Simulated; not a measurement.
# Cd4P6K2, r2SCAN: a self-consistent calculation at fixed positions

Program: an electronic-structure code (development build), plane waves with its own PAW datasets. The cell is a known structure type with other elements put in, at an estimated volume. It was generated, and needn't be a real material.

## Input

Lengths are in Å, energies in eV and positions fractional. Keys for the starting density, mixing and convergence are left out.

```yaml
crystal:
  lattice:
    - [4.107538, 4.65119, 0.0]
    - [4.107538, -4.65119, 0.0]
    - [1.274956, 0.0, -7.381241]
  atoms:
    - { symbol: Cd, position: [0.141, 0.859, 0.0] }
    - { symbol: Cd, position: [0.859, 0.141, 0.5] }
    - { symbol: Cd, position: [0.645, 0.355, 0.931] }
    - { symbol: Cd, position: [0.355, 0.645, 0.431] }
    - { symbol: P, position: [0.19, 0.104, 0.676] }
    - { symbol: P, position: [0.104, 0.19, 0.176] }
    - { symbol: P, position: [0.032, 0.452, 0.96] }
    - { symbol: P, position: [0.452, 0.032, 0.46] }
    - { symbol: P, position: [0.432, 0.344, 0.239] }
    - { symbol: P, position: [0.344, 0.432, 0.739] }
    - { symbol: K, position: [0.614, 0.866, 0.94] }
    - { symbol: K, position: [0.866, 0.614, 0.44] }
kpoints:
  mp_grid: { grid: [3, 3, 3], shift: [0.5, 0.5, 0.0] }
magnetization:
  spin_polarized: false
scf:
  occupations: { method: fermi_dirac, width: 0.0249 }
  lower_state_search: "off"
hamiltonian:
  pseudopotentials: { kind: paw }
  xc: r2scan
basis:
  ecutwfc: 500
```

## Result

- Free energy: -40711.1714 eV per cell, -3392.5976 eV per atom (its zero depends on the PAW datasets)
- Energy extrapolated to zero smearing: -40711.1651 eV per cell
- Valence electrons: 128
- k-points at the start of the run: 10
- Spin: not polarised

Electrons near each atom are the smooth valence density's integral over a sphere (radii in Å: Cd 1.40, P 1.39, K 1.40). The spheres may overlap, only waves up to 11 Å⁻¹ are summed, and the values aren't ionic charges.

| Atom | Electrons |
|---|---|
| Cd 1 | 18.81 |
| Cd 2 | 18.81 |
| Cd 3 | 18.93 |
| Cd 4 | 18.93 |
| P 5 | 4.60 |
| P 6 | 4.60 |
| P 7 | 4.57 |
| P 8 | 4.57 |
| P 9 | 4.59 |
| P 10 | 4.59 |
| K 11 | 7.89 |
| K 12 | 7.89 |

Long-wave Fourier components of the smooth valence density, as its integral over the cell times exp(-iG·r), in electrons:

| h k l | d, Å | Re | Im |
|---|---|---|---|
| 0 1 0 | 6.107 | -1.07 | -2.42 |
| 1 0 0 | 6.107 | -1.07 | -2.42 |
| 0 1 1 | 5.033 | 10.9 | 3.70 |
| 1 0 1 | 5.033 | -10.9 | -3.70 |
| 1 -1 0 | 4.651 | -9.89 | 0.00 |
| 0 1 -1 | 4.434 | -6.33 | -0.42 |
| 1 0 -1 | 4.434 | 6.33 | 0.42 |
| 1 1 0 | 4.048 | 44.9 | -1.99 |
| 1 -1 1 | 3.935 | 7.23 | -43.2 |
| 1 -1 -1 | 3.935 | -7.23 | -43.2 |
| 0 0 2 | 3.691 | 54.9 | 28.8 |
| 0 1 2 | 3.355 | 0.30 | -5.97 |
| 1 0 2 | 3.355 | 0.30 | -5.97 |
| 0 2 0 | 3.053 | -9.18 | 0.30 |

This state isn't known to be the ground state.
